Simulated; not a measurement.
# Ge4Ho4Tb4, r2SCAN: a self-consistent calculation at fixed positions

Program: an electronic-structure code (development build), plane waves with its own PAW datasets. The cell is a known structure type with other elements put in, at an estimated volume. It was generated, and needn't be a real material.

## Input

Lengths are in Å, energies in eV and positions fractional. Keys for the starting density, mixing and convergence are left out.

```yaml
crystal:
  lattice:
    - [0.0, 8.69884856, 0.0]
    - [4.34942428, 0.0, 0.0]
    - [2.17471214, 2.17471214, -8.19504933]
  atoms:
    - { symbol: Ge, position: [0.068, 0.136, 0.728] }
    - { symbol: Ge, position: [0.568, 0.136, 0.728] }
    - { symbol: Ge, position: [0.432, 0.864, 0.272] }
    - { symbol: Ge, position: [0.932, 0.864, 0.272] }
    - { symbol: Ho, position: [0.25, 0.0, 0.0] }
    - { symbol: Ho, position: [0.75, 0.0, 0.0] }
    - { symbol: Ho, position: [0.0, 0.5, 0.0] }
    - { symbol: Ho, position: [0.5, 0.5, 0.0] }
    - { symbol: Tb, position: [0.1665, 0.333, 0.334] }
    - { symbol: Tb, position: [0.6665, 0.333, 0.334] }
    - { symbol: Tb, position: [0.3335, 0.667, 0.666] }
    - { symbol: Tb, position: [0.8335, 0.667, 0.666] }
kpoints:
  mp_grid: { grid: [2, 4, 3], shift: [0.0, 0.0, 0.5] }
magnetization:
  spin_polarized: true
scf:
  occupations: { method: fermi_dirac, width: 0.0664 }
hamiltonian:
  pseudopotentials: { kind: paw }
  xc: r2scan
basis:
  ecutwfc: 500
```

## Result

- Free energy: -102375.6053 eV per cell, -8531.3004 eV per atom (its zero depends on the PAW datasets)
- Energy extrapolated to zero smearing: -102375.5016 eV per cell
- Valence electrons: 216
- k-points at the start of the run: 14 (the crystal's symmetry wasn't imposed)
- Spin: collinear

Electrons near each atom are the smooth valence density's integral over a sphere (radii in Å: Ge 1.40, Ho 1.40, Tb 1.40). The spheres may overlap, only waves up to 11 Å⁻¹ are summed, and the values aren't ionic charges. The spin moments are the program's own, from other spheres that don't overlap.

| Atom | Electrons | Spin moment, μB |
|---|---|---|
| Ge 1 | 13.07 | -0.07 |
| Ge 2 | 13.08 | -0.05 |
| Ge 3 | 13.08 | -0.05 |
| Ge 4 | 13.07 | -0.07 |
| Ho 5 | 19.00 | -3.85 |
| Ho 6 | 19.00 | -3.85 |
| Ho 7 | 19.01 | 3.91 |
| Ho 8 | 19.02 | -3.78 |
| Tb 9 | 16.66 | 6.10 |
| Tb 10 | 16.66 | 6.10 |
| Tb 11 | 16.66 | 6.10 |
| Tb 12 | 16.66 | 6.10 |

Long-wave Fourier components of the smooth valence density, as its integral over the cell times exp(-iG·r), in electrons:

| h k l | d, Å | Re | Im |
|---|---|---|---|
| 0 0 1 | 8.195 | 35.6 | 0.00 |
| 0 1 0 | 4.204 | 1.63 | 0.00 |
| 0 1 1 | 4.204 | 1.64 | 0.00 |
| 2 0 0 | 4.204 | 1.69 | 0.00 |
| 2 0 1 | 4.204 | 1.69 | 0.00 |
| 0 0 2 | 4.098 | -7.25 | 0.00 |
| 0 1 2 | 3.403 | 14.9 | 0.00 |
| 0 1 -1 | 3.403 | 14.9 | 0.00 |
| 2 0 2 | 3.403 | 15.0 | 0.00 |
| 2 0 -1 | 3.403 | 15.0 | 0.00 |
| 2 1 1 | 3.075 | 31.8 | 0.00 |
| 2 -1 0 | 3.075 | 31.8 | 0.00 |
| 2 1 0 | 2.879 | -79.6 | 0.00 |
| 2 1 2 | 2.879 | -79.6 | 0.00 |

A later search on this cell and these settings reached a state 3.0 meV per atom lower, so the state above isn't the ground state. An open f shell has many self-consistent states, and a run often ends in a higher one.
